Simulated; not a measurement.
# B2C4N2, a composed functional: a self-consistent calculation at fixed positions

Program: an electronic-structure code (development build), plane waves with its own PAW datasets. The cell is a known structure type with other elements put in, at an estimated volume, with no exact symmetry. It was generated, and needn't be a real material.

## Input

Lengths are in Å, energies in eV and positions fractional. Keys for the starting density, mixing and convergence are left out.

```yaml
crystal:
  lattice:
    - [2.58045794, -0.00036326, -0.00143694]
    - [-0.00071948, 5.11257599, -0.0055113]
    - [-0.00203869, -0.00394958, 3.66905386]
  atoms:
    - { symbol: B, position: [0.489622, 0.001417, 0.102748] }
    - { symbol: B, position: [0.470031, 0.503306, 0.136159] }
    - { symbol: C, position: [0.98614, 0.994869, 0.862277] }
    - { symbol: C, position: [0.991119, 0.485468, 0.866357] }
    - { symbol: C, position: [0.004234, 0.246923, 0.636108] }
    - { symbol: C, position: [0.987389, 0.752441, 0.623813] }
    - { symbol: "N", position: [0.492888, 0.244667, 0.362725] }
    - { symbol: "N", position: [0.505971, 0.760609, 0.378911] }
kpoints:
  mp_grid: { grid: [7, 4, 5], shift: [0.0, 0.0, 0.0] }
magnetization:
  spin_polarized: false
scf:
  occupations: { method: fermi_dirac, width: 0.0296 }
  lower_state_search: "off"
hamiltonian:
  pseudopotentials: { kind: paw }
  xc: { exchange: r2scan, correlation: pbesol }
basis:
  ecutwfc: 500
```

## Result

- Free energy: -2097.5646 eV per cell, -262.1956 eV per atom (its zero depends on the PAW datasets)
- Energy extrapolated to zero smearing: -2097.5646 eV per cell
- Valence electrons: 32
- k-points at the start of the run: 71
- Spin: not polarised

Electrons near each atom are the smooth valence density's integral over a sphere (radii in Å: B 1.15, C 1.06, N 1.02). The spheres may overlap, only waves up to 11 Å⁻¹ are summed, and the values aren't ionic charges.

| Atom | Electrons |
|---|---|
| B 1 | 4.28 |
| B 2 | 4.11 |
| C 3 | 4.81 |
| C 4 | 4.62 |
| C 5 | 4.44 |
| C 6 | 4.44 |
| N 7 | 5.36 |
| N 8 | 5.41 |

Long-wave Fourier components of the smooth valence density, as the integral over the cell of the density times exp(-iG·r), in electrons:

| h k l | d, Å | Re | Im |
|---|---|---|---|
| 0 1 0 | 5.113 | 0.56 | -0.19 |
| 0 0 1 | 3.669 | -2.36 | 0.32 |
| 0 1 -1 | 2.984 | -0.11 | -0.51 |
| 0 1 1 | 2.978 | -0.15 | -0.37 |
| 1 0 0 | 2.580 | -0.23 | 0.11 |
| 0 2 0 | 2.556 | -3.03 | 0.63 |
| 1 -1 0 | 2.304 | 0.17 | 0.26 |
| 1 1 0 | 2.303 | -0.55 | 0.05 |
| 1 0 -1 | 2.112 | 2.71 | -8.50 |
| 1 0 1 | 2.110 | 2.04 | 8.45 |
| 0 2 -1 | 2.099 | 8.11 | -2.59 |
| 0 2 1 | 2.095 | 7.72 | 2.84 |
| 1 1 -1 | 1.953 | -0.03 | -0.08 |
| 1 -1 -1 | 1.951 | 0.06 | -0.10 |

This state isn't known to be the ground state.
